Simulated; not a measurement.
# Na4Tb2Co8, r2SCAN: a self-consistent calculation at fixed positions

Program: an electronic-structure code (development build), plane waves with its own PAW datasets. The cell is a known structure type with other elements put in, at an estimated volume. It was generated, and needn't be a real material.

## Input

Lengths are in Å, energies in eV and positions fractional. Keys for the starting density, mixing and convergence are left out.

```yaml
crystal:
  lattice:
    - [0.0, 5.73942793, 0.0]
    - [8.14176909, -2.86971347, 0.0]
    - [0.39116732, 0.0, -5.68665264]
  atoms:
    - { symbol: Na, position: [0.1994, 0.5962, 0.1999] }
    - { symbol: Na, position: [0.6032, 0.4038, 0.3001] }
    - { symbol: Na, position: [0.8006, 0.4038, 0.8001] }
    - { symbol: Na, position: [0.3968, 0.5962, 0.6999] }
    - { symbol: Tb, position: [0.7786, 0.0, 0.75] }
    - { symbol: Tb, position: [0.2214, 0.0, 0.25] }
    - { symbol: Co, position: [0.21534, 0.8451, 0.77201] }
    - { symbol: Co, position: [0.37024, 0.1549, 0.72799] }
    - { symbol: Co, position: [0.78466, 0.1549, 0.22799] }
    - { symbol: Co, position: [0.62976, 0.8451, 0.27201] }
    - { symbol: Co, position: [0.82875, 0.69582, 0.01422] }
    - { symbol: Co, position: [0.13293, 0.30418, 0.48578] }
    - { symbol: Co, position: [0.17125, 0.30418, 0.98578] }
    - { symbol: Co, position: [0.86707, 0.69582, 0.51422] }
kpoints:
  mp_grid: { grid: [4, 3, 3], shift: [0.5, 0.5, 0.5] }
magnetization:
  spin_polarized: false
scf:
  occupations: { method: fermi_dirac }
  lower_state_search: standard
hamiltonian:
  pseudopotentials: { kind: paw }
  xc: r2scan
basis:
  ecutwfc: 500
```

## Result

- Free energy: -66896.2126 eV per cell, -4778.3009 eV per atom (its zero depends on the PAW datasets)
- Energy extrapolated to zero smearing: -66895.6760 eV per cell
- Valence electrons: 210
- k-points at the start of the run: 18
- Spin: not polarised

Electrons near each atom are the smooth valence density's integral over a sphere (radii in Å: Na 1.40, Tb 1.40, Co 1.39). The spheres may overlap, only waves up to 11 Å⁻¹ are summed, and the values aren't ionic charges.

| Atom | Electrons |
|---|---|
| Na 1 | 8.41 |
| Na 2 | 8.41 |
| Na 3 | 8.41 |
| Na 4 | 8.41 |
| Tb 5 | 16.72 |
| Tb 6 | 16.72 |
| Co 7 | 16.39 |
| Co 8 | 16.39 |
| Co 9 | 16.39 |
| Co 10 | 16.39 |
| Co 11 | 16.34 |
| Co 12 | 16.34 |
| Co 13 | 16.34 |
| Co 14 | 16.34 |

Long-wave Fourier components of the smooth valence density, as its integral over the cell times exp(-iG·r), in electrons:

| h k l | d, Å | Re | Im |
|---|---|---|---|
| 0 1 0 | 8.123 | 21.8 | 0.00 |
| 1 0 0 | 5.412 | 18.8 | 0.00 |
| 1 -1 0 | 5.412 | 18.8 | 0.00 |
| 0 2 0 | 4.061 | -27.1 | 0.00 |
| 1 0 1 | 3.966 | 19.3 | 0.00 |
| 1 -1 -1 | 3.966 | -19.3 | 0.00 |
| 1 -2 0 | 3.939 | -32.0 | 0.00 |
| 1 1 0 | 3.939 | -32.0 | 0.00 |
| 1 0 -1 | 3.876 | -13.2 | 0.00 |
| 1 -1 1 | 3.876 | 13.2 | 0.00 |
| 1 -2 -1 | 3.316 | 5.01 | 0.00 |
| 1 1 1 | 3.316 | -5.01 | 0.00 |
| 1 1 -1 | 3.165 | 8.88 | 0.00 |
| 1 -2 1 | 3.165 | -8.88 | 0.00 |

This state isn't known to be the ground state.
